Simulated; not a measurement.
# Ti2Cl2O2, PBE +U: a self-consistent calculation at fixed positions

Program: an electronic-structure code (development build), plane waves with its own PAW datasets. The cell matches entry 1538554 of the Crystallography Open Database, at 0.991 times its volume per atom.

## Input

Lengths are in Å, energies in eV and positions fractional. Keys for the starting density, mixing and convergence are left out.

```yaml
crystal:
  lattice:
    - [3.77840527, 0.0, 0.0]
    - [0.0, 3.36965958, 0.0]
    - [0.0, 0.0, 8.00543385]
  atoms:
    - { symbol: Ti, position: [0.0, 0.5, 0.122], spin: 1.0 }
    - { symbol: Ti, position: [0.5, 0.0, 0.878], spin: -1.0 }
    - { symbol: Cl, position: [0.0, 0.0, 0.32] }
    - { symbol: Cl, position: [0.5, 0.5, 0.68] }
    - { symbol: O, position: [0.0, 0.0, 0.935] }
    - { symbol: O, position: [0.5, 0.5, 0.065] }
kpoints:
  mp_grid: { grid: [5, 5, 3], shift: [0.0, 0.5, 0.0] }
magnetization:
  spin_polarized: true
scf:
  occupations: { method: fermi_dirac }
hamiltonian:
  pseudopotentials: { kind: paw }
  xc: pbe
  hubbard:
    projectors: all-electron-ortho-atomic
    sites: [{ species: Ti, l: d, u: 2.32, j: 0.93 }]
basis:
  ecutwfc: 420
```

## Result

- Free energy: -8300.0017 eV per cell, -1383.3336 eV per atom (its zero depends on the PAW datasets)
- Energy extrapolated to zero smearing: -8299.9971 eV per cell
- Valence electrons: 50
- k-points at the start of the run: 18
- Spin: collinear
- Total spin moment of the cell: about 0.0 μB

Electrons near each atom are the smooth valence density's integral over a sphere (radii in Å: Ti 1.40, Cl 1.28, O 0.95). The spheres may overlap, only waves up to 11 Å⁻¹ are summed, and the values aren't ionic charges. The spin moments are the program's own, from other spheres that don't overlap.

| Atom | Electrons | Spin moment, μB |
|---|---|---|
| Ti 1 | 11.43 | 0.64 |
| Ti 2 | 11.43 | -0.64 |
| Cl 3 | 6.34 | 0.01 |
| Cl 4 | 6.34 | -0.01 |
| O 5 | 5.77 | 0.03 |
| O 6 | 5.77 | -0.03 |

Long-wave Fourier components of the smooth valence density, as its integral over the cell times exp(-iG·r), in electrons:

| h k l | d, Å | Re | Im |
|---|---|---|---|
| 0 0 1 | 8.005 | 20.9 | 0.00 |
| 0 0 2 | 4.003 | 1.58 | 0.00 |
| 1 0 1 | 3.417 | 0.00 | -14.7 |
| 1 0 -1 | 3.417 | 0.00 | 14.7 |
| 0 1 1 | 3.106 | 0.00 | 7.17 |
| 0 1 -1 | 3.106 | 0.00 | -7.17 |
| 1 0 2 | 2.748 | 0.00 | -2.72 |
| 1 0 -2 | 2.748 | 0.00 | 2.72 |
| 0 0 3 | 2.668 | -0.35 | 0.00 |
| 0 1 2 | 2.578 | 0.00 | 22.7 |
| 0 1 -2 | 2.578 | 0.00 | -22.7 |
| 1 1 0 | 2.515 | 0.59 | 0.00 |
| 1 -1 0 | 2.515 | 0.59 | 0.00 |
| 1 1 1 | 2.399 | -3.63 | 0.00 |

This state isn't known to be the ground state.
